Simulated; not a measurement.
# Ce9Si5Sc4, r2SCAN: a self-consistent calculation at fixed positions

Program: an electronic-structure code (development build), plane waves with its own PAW datasets. The system is an isolated atom, molecule or cluster in a periodic box.

## Input

Lengths are in Å, energies in eV and positions fractional. Keys for the starting density, mixing and convergence are left out.

```yaml
crystal:
  lattice:
    - [17.00317, 0.0, 0.0]
    - [0.0, 17.00317, 0.0]
    - [0.0, 0.0, 17.00317]
  atoms:
    - { symbol: Ce, position: [0.380792951, 0.380792951, 0.366856689] }
    - { symbol: Si, position: [0.380792951, 0.380792951, 0.543797142] }
    - { symbol: Ce, position: [0.5, 0.261585901, 0.5] }
    - { symbol: Ce, position: [0.619207049, 0.380792951, 0.366856689] }
    - { symbol: Si, position: [0.619207049, 0.380792951, 0.543797142] }
    - { symbol: Ce, position: [0.261585901, 0.5, 0.5] }
    - { symbol: Ce, position: [0.380792951, 0.619207049, 0.366856689] }
    - { symbol: Si, position: [0.380792951, 0.619207049, 0.543797142] }
    - { symbol: Sc, position: [0.380792951, 0.5, 0.652414053] }
    - { symbol: Sc, position: [0.5, 0.380792951, 0.652414053] }
    - { symbol: Ce, position: [0.5, 0.5, 0.5] }
    - { symbol: Ce, position: [0.619207049, 0.619207049, 0.366856689] }
    - { symbol: Si, position: [0.5, 0.5, 0.323059547] }
    - { symbol: Si, position: [0.619207049, 0.619207049, 0.543797142] }
    - { symbol: Sc, position: [0.619207049, 0.5, 0.652414053] }
    - { symbol: Ce, position: [0.738414099, 0.5, 0.5] }
    - { symbol: Sc, position: [0.5, 0.619207049, 0.652414053] }
    - { symbol: Ce, position: [0.5, 0.738414099, 0.5] }
kpoints:
  mp_grid: { grid: [1, 1, 1], shift: [0.0, 0.0, 0.0] }
magnetization:
  spin_polarized: false
scf:
  occupations: { method: fermi_dirac }
  lower_state_search: standard
hamiltonian:
  pseudopotentials: { kind: paw }
  xc: r2scan
basis:
  ecutwfc: 500
```

## Result

- Free energy: -71048.4872 eV per cell, -3947.1382 eV per atom (its zero depends on the PAW datasets)
- Energy extrapolated to zero smearing: -71047.0466 eV per cell
- Valence electrons: 172
- k-points at the start of the run: 1
- Spin: not polarised

Electrons near each atom are the smooth valence density's integral over a sphere (radii in Å: Ce 1.40, Si 1.40, Sc 1.40). The spheres may overlap, only waves up to 11 Å⁻¹ are summed, and the values aren't ionic charges.

| Atom | Electrons |
|---|---|
| Ce 1 | 9.31 |
| Si 2 | 3.33 |
| Ce 3 | 9.34 |
| Ce 4 | 9.31 |
| Si 5 | 3.33 |
| Ce 6 | 9.34 |
| Ce 7 | 9.31 |
| Si 8 | 3.33 |
| Sc 9 | 9.55 |
| Sc 10 | 9.55 |
| Ce 11 | 9.39 |
| Ce 12 | 9.31 |
| Si 13 | 3.26 |
| Si 14 | 3.33 |
| Sc 15 | 9.55 |
| Ce 16 | 9.34 |
| Sc 17 | 9.55 |
| Ce 18 | 9.34 |

Long-wave Fourier components of the smooth valence density, as its integral over the cell times exp(-iG·r), in electrons:

| h k l | d, Å | Re | Im |
|---|---|---|---|
| 0 0 1 | 17.003 | -130 | 1.74 |
| 0 1 0 | 17.003 | -123 | 0.00 |
| 1 0 0 | 17.003 | -123 | 0.00 |
| 0 1 1 | 12.023 | 90.6 | -5.03 |
| 0 1 -1 | 12.023 | 90.6 | 5.03 |
| 1 0 1 | 12.023 | 90.6 | -5.03 |
| 1 0 -1 | 12.023 | 90.6 | 5.03 |
| 1 1 0 | 12.023 | 81.8 | 0.00 |
| 1 -1 0 | 12.023 | 81.8 | 0.00 |
| 1 1 1 | 9.817 | -56.6 | 6.28 |
| 1 1 -1 | 9.817 | -56.6 | -6.28 |
| 1 -1 1 | 9.817 | -56.6 | 6.28 |
| 1 -1 -1 | 9.817 | -56.6 | -6.28 |
| 0 0 2 | 8.502 | 44.5 | -1.27 |

This state isn't known to be the ground state.
